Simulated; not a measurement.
# Na4Ga2, PBE: a self-consistent calculation at fixed positions

Program: an electronic-structure code (development build), plane waves with its own PAW datasets. The cell is a known structure type with other elements put in, then strained and with its atoms displaced. It was generated, and needn't be a real material.

## Input

Lengths are in Å, energies in eV and positions fractional. Keys for the starting density, mixing and convergence are left out.

```yaml
crystal:
  lattice:
    - [2.43653, 4.16098, 0.092258]
    - [-2.337619, 4.103874, -0.034961]
    - [0.155146, 0.040342, 5.824612]
  atoms:
    - { symbol: Na, position: [0.341586, 0.367831, 0.739751] }
    - { symbol: Na, position: [0.641384, 0.691644, 0.243274] }
    - { symbol: Na, position: [0.002649, 0.019925, 0.99154] }
    - { symbol: Na, position: [0.992607, 0.003561, 0.499894] }
    - { symbol: Ga, position: [0.367395, 0.299554, 0.244069] }
    - { symbol: Ga, position: [0.670616, 0.670046, 0.76163] }
kpoints:
  mp_grid: { grid: [4, 5, 3], shift: [0.5, 0.0, 0.0] }
magnetization:
  spin_polarized: false
scf:
  occupations: { method: fermi_dirac }
  lower_state_search: "off"
hamiltonian:
  pseudopotentials: { kind: paw }
  xc: pbe
basis:
  ecutwfc: 420
```

## Result

- Free energy: -13509.9684 eV per cell, -2251.6614 eV per atom (its zero depends on the PAW datasets)
- Energy extrapolated to zero smearing: -13509.9275 eV per cell
- Valence electrons: 62
- k-points at the start of the run: 30
- Spin: not polarised

Electrons near each atom are the smooth valence density's integral over a sphere (radii in Å: Na 1.40, Ga 1.40). The spheres may overlap, only waves up to 11 Å⁻¹ are summed, and the values aren't ionic charges.

| Atom | Electrons |
|---|---|
| Na 1 | 8.52 |
| Na 2 | 8.57 |
| Na 3 | 8.45 |
| Na 4 | 8.43 |
| Ga 5 | 11.89 |
| Ga 6 | 11.90 |

Long-wave Fourier components of the smooth valence density, as its integral over the cell times exp(-iG·r), in electrons:

| h k l | d, Å | Re | Im |
|---|---|---|---|
| 0 0 1 | 5.818 | 1.10 | 0.40 |
| 1 0 0 | 4.172 | -6.06 | 1.23 |
| 1 1 0 | 4.131 | -1.75 | 0.13 |
| 0 1 0 | 4.089 | -1.19 | -0.45 |
| 1 0 1 | 3.479 | -5.00 | 3.42 |
| 0 1 -1 | 3.408 | 5.67 | 3.70 |
| 1 1 1 | 3.389 | 3.11 | -0.43 |
| 1 1 -1 | 3.348 | -4.39 | -3.79 |
| 1 0 -1 | 3.309 | 3.76 | -2.31 |
| 0 1 1 | 3.285 | -6.12 | -3.31 |
| 0 0 2 | 2.909 | -17.6 | -0.04 |
| 1 0 2 | 2.448 | 26.5 | 0.71 |
| 0 1 -2 | 2.415 | 25.9 | -2.36 |
| 2 1 0 | 2.409 | 39.0 | -3.69 |

This state isn't known to be the ground state.
